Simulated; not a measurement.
# P, PBE: a self-consistent calculation at fixed positions

Program: an electronic-structure code (development build), plane waves with its own PAW datasets. The system is an isolated atom, molecule or cluster in a periodic box.

## Input

Lengths are in Å, energies in eV and positions fractional. Keys for the starting density, mixing and convergence are left out.

```yaml
crystal:
  lattice:
    - [8.406789, 0.0, 0.0]
    - [0.0, 7.210637, 0.0]
    - [0.0, 0.0, 8.326384]
  atoms:
    - { symbol: P, position: [0.010575, 0.613882, 0.649644] }
kpoints:
  mp_grid: { grid: [1, 1, 1], shift: [0.0, 0.0, 0.0] }
magnetization:
  spin_polarized: false
scf:
  occupations: { method: fermi_dirac }
  lower_state_search: "off"
hamiltonian:
  pseudopotentials: { kind: paw }
  xc: pbe
basis:
  ecutwfc: 420
```

## Result

- Free energy: -750.7241 eV per cell, -750.7241 eV per atom (its zero depends on the PAW datasets)
- Energy extrapolated to zero smearing: -750.5161 eV per cell
- Valence electrons: 5
- k-points at the start of the run: 1
- Spin: not polarised

Electrons near each atom are the smooth valence density's integral over a sphere (radii in Å: P 1.39). The spheres may overlap, only waves up to 11 Å⁻¹ are summed, and the values aren't ionic charges.

| Atom | Electrons |
|---|---|
| P 1 | 3.69 |

Long-wave Fourier components of the smooth valence density, as its integral over the cell times exp(-iG·r), in electrons:

| h k l | d, Å | Re | Im |
|---|---|---|---|
| 1 0 0 | 8.407 | 4.30 | -0.29 |
| 0 0 1 | 8.326 | -2.53 | 3.47 |
| 0 1 0 | 7.211 | -3.10 | 2.69 |
| 1 0 1 | 5.916 | -1.99 | 3.14 |
| 1 0 -1 | 5.916 | -2.39 | -2.85 |
| 1 1 0 | 5.473 | -2.52 | 2.50 |
| 1 -1 0 | 5.473 | -2.83 | -2.15 |
| 0 1 1 | 5.451 | -0.30 | -3.53 |
| 0 1 -1 | 5.451 | 3.45 | 0.79 |
| 1 1 1 | 4.574 | -0.46 | -3.04 |
| 1 1 -1 | 4.574 | 3.03 | 0.48 |
| 1 -1 1 | 4.574 | 2.94 | -0.88 |
| 1 -1 -1 | 4.574 | -0.06 | 3.07 |
| 2 0 0 | 4.203 | 2.78 | -0.37 |

This state isn't known to be the ground state.
